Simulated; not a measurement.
# S4Sb4Br4, a composed functional: a self-consistent calculation at fixed positions

Program: an electronic-structure code (development build), plane waves with its own PAW datasets. The cell is a crystal's, with a point defect. It was generated, and needn't be a real material.

## Input

Lengths are in Å, energies in eV and positions fractional. Keys for the starting density, mixing and convergence are left out.

```yaml
crystal:
  lattice:
    - [8.179851, 0.022039, 0.002562]
    - [0.02607, 9.669776, -0.021022]
    - [0.001234, -0.008561, 3.940249]
  atoms:
    - { symbol: S, position: [0.822516, 0.077971, 0.243925] }
    - { symbol: S, position: [0.176905, 0.923061, 0.748032] }
    - { symbol: S, position: [0.325853, 0.420444, 0.260709] }
    - { symbol: S, position: [0.67572, 0.573232, 0.753425] }
    - { symbol: Sb, position: [0.512911, 0.833809, 0.247137] }
    - { symbol: Br, position: [0.485446, 0.169154, 0.757413] }
    - { symbol: Br, position: [0.01627, 0.668348, 0.255757] }
    - { symbol: Br, position: [0.976246, 0.333807, 0.724685] }
    - { symbol: Sb, position: [0.117187, 0.145195, 0.25205] }
    - { symbol: Br, position: [0.875899, 0.851495, 0.755356] }
    - { symbol: Sb, position: [0.614499, 0.352902, 0.244487] }
    - { symbol: Sb, position: [0.37859, 0.64226, 0.758037] }
kpoints:
  mp_grid: { grid: [3, 2, 5], shift: [0.5, 0.0, 0.5] }
magnetization:
  spin_polarized: false
scf:
  occupations: { method: fermi_dirac }
  lower_state_search: "off"
hamiltonian:
  pseudopotentials: { kind: paw }
  xc: { exchange: rpbe, correlation: lda }
total_charge: 1
basis:
  ecutwfc: 420
```

## Result

- Free energy: -41215.0966 eV per cell, -3434.5914 eV per atom (its zero depends on the PAW datasets)
- Energy extrapolated to zero smearing: -41214.9415 eV per cell
- Valence electrons: 111
- k-points at the start of the run: 16
- Spin: not polarised

Electrons near each atom are the smooth valence density's integral over a sphere (radii in Å: S 1.32, Sb 1.40, Br 1.40). The spheres may overlap, only waves up to 11 Å⁻¹ are summed, and the values aren't ionic charges.

| Atom | Electrons |
|---|---|
| S 1 | 5.10 |
| S 2 | 5.07 |
| S 3 | 5.24 |
| S 4 | 5.19 |
| Sb 5 | 12.85 |
| Br 6 | 6.07 |
| Br 7 | 5.94 |
| Br 8 | 6.03 |
| Sb 9 | 12.79 |
| Br 10 | 5.85 |
| Sb 11 | 12.83 |
| Sb 12 | 12.92 |

Long-wave Fourier components of the smooth valence density, as its integral over the cell times exp(-iG·r), in electrons:

| h k l | d, Å | Re | Im |
|---|---|---|---|
| 0 1 0 | 9.670 | -1.17 | 0.15 |
| 1 0 0 | 8.180 | -13.2 | -4.42 |
| 1 1 0 | 6.262 | 16.5 | -12.1 |
| 1 -1 0 | 6.229 | 9.15 | 7.42 |
| 0 2 0 | 4.835 | -13.6 | -0.73 |
| 1 2 0 | 4.172 | -10.5 | -10.3 |
| 1 -2 0 | 4.152 | 18.9 | 11.4 |
| 2 0 0 | 4.090 | 17.1 | -6.82 |
| 0 0 1 | 3.940 | 0.39 | -12.9 |
| 2 1 0 | 3.774 | -15.7 | -0.85 |
| 2 -1 0 | 3.760 | 20.8 | -9.19 |
| 0 1 -1 | 3.655 | 14.7 | 8.25 |
| 0 1 1 | 3.643 | -14.2 | -6.68 |
| 1 0 1 | 3.551 | 2.80 | 1.97 |

This state isn't known to be the ground state.
